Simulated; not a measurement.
# Ti2Ag4Te6, PBE with spin-orbit coupling: a self-consistent calculation at fixed positions

Program: an electronic-structure code (development build), plane waves with its own PAW datasets. The cell is a known structure type with other elements put in, then strained and with its atoms displaced. It was generated, and needn't be a real material.

## Input

Lengths are in Å, energies in eV and positions fractional. Keys for the starting density, mixing and convergence are left out.

```yaml
crystal:
  lattice:
    - [0.033492, 3.87642, 0.04131]
    - [9.936052, -1.854769, 0.02776]
    - [0.692797, -0.067175, -7.187729]
  atoms:
    - { symbol: Ti, position: [0.354957, 0.706371, 0.055207] }
    - { symbol: Ti, position: [0.646941, 0.294142, 0.943024] }
    - { symbol: Ag, position: [0.295239, 0.571602, 0.430891] }
    - { symbol: Ag, position: [0.720924, 0.42743, 0.566616] }
    - { symbol: Te, position: [0.245293, 0.494129, 0.790522] }
    - { symbol: Te, position: [0.751944, 0.501993, 0.20502] }
    - { symbol: Ag, position: [0.045123, 0.089056, 0.846508] }
    - { symbol: Ag, position: [0.962155, 0.910355, 0.160147] }
    - { symbol: Te, position: [0.422895, 0.839381, 0.371889] }
    - { symbol: Te, position: [0.586642, 0.161973, 0.630215] }
    - { symbol: Te, position: [0.101612, 0.177233, 0.173711] }
    - { symbol: Te, position: [0.916496, 0.824935, 0.82784] }
kpoints:
  mp_grid: { grid: [5, 2, 3], shift: [0.0, 0.0, 0.5] }
magnetization:
  noncollinear: true
  spin_orbit: true
scf:
  occupations: { method: fermi_dirac }
hamiltonian:
  pseudopotentials: { kind: paw_fr }
  xc: pbe
basis:
  ecutwfc: 420
```

## Result

- Free energy: -77268.7988 eV per cell, -6439.0666 eV per atom (its zero depends on the PAW datasets)
- Energy extrapolated to zero smearing: -77268.7445 eV per cell
- Valence electrons: 196
- k-points at the start of the run: 16
- Spin: spinor wavefunctions, with every site's spin moment under 0.01 μB

Electrons near each atom are the smooth valence density's integral over a sphere (radii in Å: Ti 1.40, Ag 1.40, Te 1.40). The spheres may overlap, only waves up to 11 Å⁻¹ are summed, and the values aren't ionic charges.

| Atom | Electrons |
|---|---|
| Ti 1 | 10.85 |
| Ti 2 | 10.87 |
| Ag 3 | 18.46 |
| Ag 4 | 18.48 |
| Te 5 | 14.30 |
| Te 6 | 14.29 |
| Ag 7 | 18.47 |
| Ag 8 | 18.48 |
| Te 9 | 14.32 |
| Te 10 | 14.32 |
| Te 11 | 14.26 |
| Te 12 | 14.27 |

Long-wave Fourier components of the smooth valence density, as its integral over the cell times exp(-iG·r), in electrons:

| h k l | d, Å | Re | Im |
|---|---|---|---|
| 0 1 0 | 9.910 | -8.73 | -0.56 |
| 0 0 1 | 7.190 | 8.88 | -0.37 |
| 0 1 1 | 6.090 | 50.8 | -0.28 |
| 0 1 -1 | 5.582 | 2.97 | -0.10 |
| 0 2 0 | 4.955 | 16.2 | 1.15 |
| 0 2 1 | 4.266 | -10.3 | -0.65 |
| 0 2 -1 | 3.916 | -23.8 | -0.25 |
| 1 0 0 | 3.817 | 10.6 | -0.71 |
| 1 -1 0 | 3.790 | 10.9 | -0.77 |
| 0 0 2 | 3.595 | -11.8 | 0.51 |
| 0 1 2 | 3.483 | -35.4 | 0.81 |
| 1 -1 -1 | 3.406 | 26.8 | -0.03 |
| 1 0 -1 | 3.375 | 38.7 | -2.23 |
| 1 1 0 | 3.371 | 46.2 | -1.15 |

This state isn't known to be the ground state.
